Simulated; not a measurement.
# Au5, r2SCAN0: a self-consistent calculation at fixed positions

Program: an electronic-structure code (development build), plane waves with its own PAW datasets. The cell is a crystal's, with a point defect. It was generated, and needn't be a real material.

## Input

Lengths are in Å, energies in eV and positions fractional. Keys for the starting density, mixing and convergence are left out.

```yaml
crystal:
  lattice:
    - [5.787935, -0.104783, -0.124799]
    - [-2.984712, 4.782139, -0.126659]
    - [-0.102395, -0.179116, 4.670969]
  atoms:
    - { symbol: Au, position: [0.350521, 0.646522, 0.003627] }
    - { symbol: Au, position: [0.670158, 0.333366, 0.966013] }
    - { symbol: Au, position: [0.482846, 0.006995, 0.516096] }
    - { symbol: Au, position: [0.493521, 0.475829, 0.506662] }
    - { symbol: Au, position: [0.998183, 0.500513, 0.551137] }
kpoints:
  mp_grid: { grid: [2, 3, 3], shift: [0, 0, 0] }
magnetization:
  spin_polarized: false
scf:
  occupations: { method: gaussian, width: 0.1747 }
hamiltonian:
  pseudopotentials: { kind: paw }
  xc: r2scan0
basis:
  ecutwfc: 500
```

## Result

The hybrid ran on the mesh above. Its free energy and density were then corrected to a 4×4×4 mesh, by adding the change that an r2SCAN run showed between the two meshes.

- Free energy: -65800.7283 eV per cell, -13160.1457 eV per atom (its zero depends on the PAW datasets)
- Valence electrons: 95
- k-points at the start of the run: 10
- Spin: not polarised

Electrons near each atom are the smooth valence density's integral over a sphere (radii in Å: Au 1.40). The spheres may overlap, only waves up to 11 Å⁻¹ are summed, and the values aren't ionic charges.

| Atom | Electrons |
|---|---|
| Au 1 | 17.80 |
| Au 2 | 17.92 |
| Au 3 | 17.96 |
| Au 4 | 17.87 |
| Au 5 | 17.90 |

Long-wave Fourier components of the smooth valence density, as its integral over the cell times exp(-iG·r), in electrons:

| h k l | d, Å | Re | Im |
|---|---|---|---|
| 1 -1 0 | 5.019 | -28.4 | -2.74 |
| 1 0 0 | 4.843 | -32.2 | -1.06 |
| 0 1 0 | 4.716 | -32.3 | -4.04 |
| 0 0 1 | 4.657 | -14.7 | 9.97 |
| 1 0 -1 | 3.498 | 2.31 | 1.33 |
| 0 1 -1 | 3.454 | -4.76 | 6.46 |
| 1 -1 1 | 3.418 | 4.88 | -1.05 |
| 1 -1 -1 | 3.409 | -1.09 | 11.4 |
| 1 0 1 | 3.232 | -2.72 | 3.35 |
| 0 1 1 | 3.189 | 0.76 | -2.57 |
| 2 -1 0 | 2.890 | 10.4 | -0.86 |
| 1 -2 0 | 2.809 | 11.0 | -3.22 |
| 1 1 0 | 2.717 | 10.5 | 1.28 |
| 2 -2 0 | 2.509 | 15.9 | 4.37 |

This state isn't known to be the ground state.
